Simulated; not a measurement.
# Ge4Rh4Lu4, revPBE: a self-consistent calculation at fixed positions

Program: an electronic-structure code (development build), plane waves with its own PAW datasets. The cell is a slab in vacuum. It was generated, and needn't be a real material.

## Input

Lengths are in Å, energies in eV and positions fractional. Keys for the starting density, mixing and convergence are left out.

```yaml
crystal:
  lattice:
    - [8.611942, 0.0, 0.0]
    - [0.051668, -6.74651, 0.0]
    - [0.0, 0.0, 19.85785537]
  atoms:
    - { symbol: Ge, position: [0.444718, 0.810041, 0.4492913] }
    - { symbol: Ge, position: [0.945513, 0.720346, 0.43744298] }
    - { symbol: Ge, position: [0.213545, 0.27393, 0.50200117] }
    - { symbol: Ge, position: [0.715008, 0.193675, 0.49556205] }
    - { symbol: Rh, position: [0.458994, 0.182464, 0.45811265] }
    - { symbol: Rh, position: [0.947865, 0.326711, 0.4280422] }
    - { symbol: Rh, position: [0.167028, 0.693238, 0.51375608] }
    - { symbol: Rh, position: [0.71242, 0.852555, 0.50003554] }
    - { symbol: Lu, position: [0.906661, 0.511077, 0.55934324] }
    - { symbol: Lu, position: [0.3876, 0.999334, 0.57195781] }
    - { symbol: Lu, position: [0.97474, 0.007246, 0.55898946] }
    - { symbol: Lu, position: [0.479096, 0.475354, 0.56123613] }
kpoints:
  mp_grid: { grid: [2, 3, 1], shift: [0.0, 0.0, 0.0] }
magnetization:
  spin_polarized: false
scf:
  occupations: { method: fermi_dirac }
  lower_state_search: "off"
hamiltonian:
  pseudopotentials: { kind: paw }
  xc: revpbe
efield:
  axis: 3
  dipole_correction: true
  amplitude: -0.185
basis:
  ecutwfc: 420
```

## Result

- Free energy: -101792.0919 eV per cell, -8482.6743 eV per atom (its zero depends on the PAW datasets)
- Energy extrapolated to zero smearing: -101791.9531 eV per cell
- Valence electrons: 224
- k-points at the start of the run: 4
- Spin: not polarised

Electrons near each atom are the smooth valence density's integral over a sphere (radii in Å: Ge 1.40, Rh 1.40, Lu 1.40). The spheres may overlap, only waves up to 11 Å⁻¹ are summed, and the values aren't ionic charges.

| Atom | Electrons |
|---|---|
| Ge 1 | 12.82 |
| Ge 2 | 12.89 |
| Ge 3 | 13.04 |
| Ge 4 | 13.30 |
| Rh 5 | 16.44 |
| Rh 6 | 16.02 |
| Rh 7 | 16.20 |
| Rh 8 | 16.35 |
| Lu 9 | 22.86 |
| Lu 10 | 22.91 |
| Lu 11 | 22.86 |
| Lu 12 | 22.76 |

Long-wave Fourier components of the smooth valence density, as the integral over the cell of the density times exp(-iG·r), in electrons:

| h k l | d, Å | Re | Im |
|---|---|---|---|
| 0 0 1 | 19.858 | -210 | 17.9 |
| 0 0 2 | 9.929 | 171 | -31.7 |
| 1 0 0 | 8.612 | 5.66 | 1.06 |
| 1 0 1 | 7.901 | 0.03 | -4.85 |
| 1 0 -1 | 7.901 | -9.77 | 2.38 |
| 0 1 0 | 6.747 | 8.25 | -3.98 |
| 0 0 3 | 6.619 | -116 | 38.9 |
| 1 0 2 | 6.506 | -5.63 | 6.66 |
| 1 0 -2 | 6.506 | 11.1 | -3.34 |
| 0 1 1 | 6.388 | -9.31 | 5.21 |
| 0 1 -1 | 6.388 | -6.72 | 1.76 |
| 0 1 2 | 5.580 | 9.76 | -4.44 |
| 0 1 -2 | 5.580 | 5.05 | -0.04 |
| 1 1 0 | 5.331 | -16.9 | 1.88 |

This state isn't known to be the ground state.
